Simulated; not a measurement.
# Ge2Cu4Cd2Se8, PBE: a self-consistent calculation at fixed positions

Program: an electronic-structure code (development build), plane waves with its own PAW datasets. The cell is a crystal's, with a point defect. It was generated, and needn't be a real material.

## Input

Lengths are in Å, energies in eV and positions fractional. Keys for the starting density, mixing and convergence are left out.

```yaml
crystal:
  lattice:
    - [-2.883955, 8.630289, 5.527917]
    - [5.755144, -0.002259, -0.003113]
    - [2.879436, 2.884963, -5.54306]
  atoms:
    - { symbol: Ge, position: [0.248866, 0.490163, 0.252287] }
    - { symbol: Ge, position: [0.754173, 0.502816, 0.746006] }
    - { symbol: Cu, position: [0.125357, 0.752013, 0.617378], spin: 1.0 }
    - { symbol: Cu, position: [0.6188, 0.750638, 0.12694], spin: 1.0 }
    - { symbol: Cu, position: [0.375925, 0.257226, 0.876146], spin: 1.0 }
    - { symbol: Cd, position: [0.873087, 0.254224, 0.371843] }
    - { symbol: Se, position: [0.20788, 0.404737, 0.931374] }
    - { symbol: Se, position: [0.712037, 0.409271, 0.439566] }
    - { symbol: Se, position: [0.298344, 0.150161, 0.561172] }
    - { symbol: Se, position: [0.800456, 0.135674, 0.080247] }
    - { symbol: Se, position: [0.4302, 0.868448, 0.157082] }
    - { symbol: Se, position: [0.933493, 0.864045, 0.664467] }
    - { symbol: Se, position: [0.073765, 0.596042, 0.327992] }
    - { symbol: Se, position: [0.569687, 0.605757, 0.824243] }
    - { symbol: Cd, position: [0.002092, 0.00168, 0.998348] }
    - { symbol: Cu, position: [0.505747, 0.00579, 0.496851], spin: 1.0 }
kpoints:
  mp_grid: { grid: [2, 4, 3], shift: [0.0, 0.5, 0.5] }
magnetization:
  spin_polarized: true
scf:
  occupations: { method: fermi_dirac, width: 0.1191 }
hamiltonian:
  pseudopotentials: { kind: paw }
  xc: pbe
total_charge: 1
basis:
  ecutwfc: 420
```

## Result

- Free energy: -95364.1250 eV per cell, -5960.2578 eV per atom (its zero depends on the PAW datasets)
- Energy extrapolated to zero smearing: -95363.9948 eV per cell
- Valence electrons: 271
- k-points at the start of the run: 12
- Spin: collinear, with every site's spin moment under 0.01 μB

Electrons near each atom are the smooth valence density's integral over a sphere (radii in Å: Ge 1.40, Cu 1.40, Cd 1.40, Se 1.40). The spheres may overlap, only waves up to 11 Å⁻¹ are summed, and the values aren't ionic charges.

| Atom | Electrons |
|---|---|
| Ge 1 | 13.12 |
| Ge 2 | 13.04 |
| Cu 3 | 18.50 |
| Cu 4 | 18.48 |
| Cu 5 | 18.59 |
| Cd 6 | 19.20 |
| Se 7 | 15.11 |
| Se 8 | 15.24 |
| Se 9 | 15.09 |
| Se 10 | 15.21 |
| Se 11 | 15.06 |
| Se 12 | 15.19 |
| Se 13 | 15.21 |
| Se 14 | 15.04 |
| Cd 15 | 18.71 |
| Cu 16 | 18.10 |

Long-wave Fourier components of the smooth valence density, as its integral over the cell times exp(-iG·r), in electrons:

| h k l | d, Å | Re | Im |
|---|---|---|---|
| 1 0 0 | 10.206 | 1.32 | -0.07 |
| 0 0 1 | 6.223 | -1.60 | -1.80 |
| 1 0 -1 | 5.538 | -22.9 | -1.36 |
| 1 0 1 | 5.114 | 0.07 | -3.29 |
| 1 -1 -1 | 5.109 | 0.27 | -2.36 |
| 0 1 0 | 5.105 | -0.15 | -1.12 |
| 2 0 0 | 5.103 | 0.02 | 0.69 |
| 1 -1 0 | 5.016 | 0.87 | 1.62 |
| 0 1 1 | 5.015 | -0.09 | -0.92 |
| 2 -1 -1 | 4.223 | -0.96 | -1.27 |
| 1 1 0 | 4.218 | -2.18 | 1.14 |
| 2 0 -1 | 4.131 | 2.97 | 1.44 |
| 2 -1 0 | 4.072 | -8.64 | -6.46 |
| 1 1 1 | 4.069 | -8.39 | -0.87 |

This state isn't known to be the ground state.
